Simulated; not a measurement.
# Cu2La2Se2O2, r2SCAN: a self-consistent calculation at fixed positions

Program: an electronic-structure code (development build), plane waves with its own PAW datasets. The cell is strained, with displaced atoms. It was generated, and needn't be a real material.

## Input

Lengths are in Å, energies in eV and positions fractional. Keys for the starting density, mixing and convergence are left out.

```yaml
crystal:
  lattice:
    - [4.204558, 0.016072, -0.074652]
    - [0.016072, 4.019023, -0.009613]
    - [-0.161479, -0.020793, 8.943336]
  atoms:
    - { symbol: Cu, position: [0.236721, 0.757655, 0.502307] }
    - { symbol: Cu, position: [0.753622, 0.255144, 0.498411] }
    - { symbol: La, position: [0.246818, 0.224994, 0.140672] }
    - { symbol: La, position: [0.738258, 0.751363, 0.861567] }
    - { symbol: Se, position: [0.266062, 0.256926, 0.672142] }
    - { symbol: Se, position: [0.756075, 0.75911, 0.330205] }
    - { symbol: O, position: [0.263226, 0.742127, 0.999877] }
    - { symbol: O, position: [0.753021, 0.255254, 0.005953] }
kpoints:
  mp_grid: { grid: [4, 5, 2], shift: [0.5, 0.0, 0.0] }
magnetization:
  spin_polarized: false
scf:
  occupations: { method: fermi_dirac }
  lower_state_search: "off"
hamiltonian:
  pseudopotentials: { kind: paw }
  xc: r2scan
basis:
  ecutwfc: 500
```

## Result

- Free energy: -37897.6024 eV per cell, -4737.2003 eV per atom (its zero depends on the PAW datasets)
- Energy extrapolated to zero smearing: -37897.6024 eV per cell
- Valence electrons: 104
- k-points at the start of the run: 20
- Spin: not polarised

Electrons near each atom are the smooth valence density's integral over a sphere (radii in Å: Cu 1.40, La 1.40, Se 1.40, O 0.95). The spheres may overlap, only waves up to 11 Å⁻¹ are summed, and the values aren't ionic charges.

| Atom | Electrons |
|---|---|
| Cu 1 | 18.42 |
| Cu 2 | 18.42 |
| La 3 | 8.21 |
| La 4 | 8.21 |
| Se 5 | 15.20 |
| Se 6 | 15.19 |
| O 7 | 5.73 |
| O 8 | 5.73 |

Long-wave Fourier components of the smooth valence density, as its integral over the cell times exp(-iG·r), in electrons:

| h k l | d, Å | Re | Im |
|---|---|---|---|
| 0 0 1 | 8.939 | -27.2 | -0.12 |
| 0 0 2 | 4.470 | 27.3 | -0.30 |
| 1 0 0 | 4.202 | 0.24 | 0.11 |
| 0 1 0 | 4.019 | 0.99 | 0.04 |
| 1 0 -1 | 3.857 | -15.8 | 1.77 |
| 1 0 1 | 3.752 | 12.1 | -2.09 |
| 0 1 -1 | 3.672 | -13.0 | 1.64 |
| 0 1 1 | 3.659 | 12.6 | -1.73 |
| 1 0 -2 | 3.118 | 29.2 | -0.44 |
| 1 0 2 | 3.008 | -24.8 | 1.27 |
| 0 1 -2 | 2.995 | 25.3 | 0.05 |
| 0 1 2 | 2.982 | -25.9 | 0.69 |
| 0 0 3 | 2.980 | -5.27 | -0.64 |
| 1 1 0 | 2.916 | 8.99 | 0.98 |

This state isn't known to be the ground state.
